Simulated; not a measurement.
# Hf2Zn4, a composed functional: a self-consistent calculation at fixed positions

Program: an electronic-structure code (development build), plane waves with its own PAW datasets. The cell matches entry 7221109 of the Crystallography Open Database, at 0.997 times its volume per atom.

## Input

Lengths are in Å, energies in eV and positions fractional. Keys for the starting density, mixing and convergence are left out.

```yaml
crystal:
  lattice:
    - [0.0, 3.656052, 3.656052]
    - [3.656052, 0.0, 3.656052]
    - [3.656052, 3.656052, 0.0]
  atoms:
    - { symbol: Hf, position: [0.0, 0.0, 0.0] }
    - { symbol: Hf, position: [0.25, 0.25, 0.25] }
    - { symbol: Zn, position: [0.625, 0.625, 0.625] }
    - { symbol: Zn, position: [0.125, 0.625, 0.625] }
    - { symbol: Zn, position: [0.625, 0.625, 0.125] }
    - { symbol: Zn, position: [0.625, 0.125, 0.625] }
kpoints:
  mp_grid: { grid: [3, 3, 3], shift: [0, 0, 0] }
magnetization:
  spin_polarized: false
scf:
  occupations: { method: fermi_dirac }
hamiltonian:
  pseudopotentials: { kind: paw }
  xc:
    exchange: pbe
    correlation: pbe
    exx: { coeff: 0.346, omega: 0.313 }
basis:
  ecutwfc: 420
```

## Result

The hybrid ran on the mesh above. Its free energy and density were then corrected to a 4×4×4 mesh, by adding the change that a PBE run showed between the two meshes.

- Free energy: -44720.3282 eV per cell, -7453.3880 eV per atom (its zero depends on the PAW datasets)
- Valence electrons: 100
- k-points at the start of the run: 4
- Spin: not polarised

Electrons near each atom are the smooth valence density's integral over a sphere (radii in Å: Hf 1.40, Zn 1.40). The spheres may overlap, only waves up to 11 Å⁻¹ are summed, and the values aren't ionic charges.

| Atom | Electrons |
|---|---|
| Hf 1 | 23.88 |
| Hf 2 | 23.88 |
| Zn 3 | 11.59 |
| Zn 4 | 11.59 |
| Zn 5 | 11.59 |
| Zn 6 | 11.59 |

Long-wave Fourier components of the smooth valence density, as its integral over the cell times exp(-iG·r), in electrons:

| h k l | d, Å | Re | Im |
|---|---|---|---|
| 0 1 0 | 4.222 | 6.80 | -6.80 |
| 1 0 0 | 4.222 | 6.80 | -6.80 |
| 1 1 1 | 4.222 | 6.80 | 6.80 |
| 0 0 1 | 4.222 | 6.80 | -6.80 |
| 1 -1 0 | 2.585 | 30.9 | 0.00 |
| 0 1 -1 | 2.585 | 30.9 | 0.00 |
| 1 0 -1 | 2.585 | 30.9 | 0.00 |
| 1 2 1 | 2.585 | 30.9 | 0.00 |
| 2 1 1 | 2.585 | 30.9 | 0.00 |
| 1 1 2 | 2.585 | 30.9 | 0.00 |
| 0 2 1 | 2.205 | 23.3 | 23.3 |
| 1 1 -1 | 2.205 | 23.3 | -23.3 |
| 1 2 0 | 2.205 | 23.3 | 23.3 |
| 1 -1 1 | 2.205 | 23.3 | -23.3 |

This state isn't known to be the ground state.
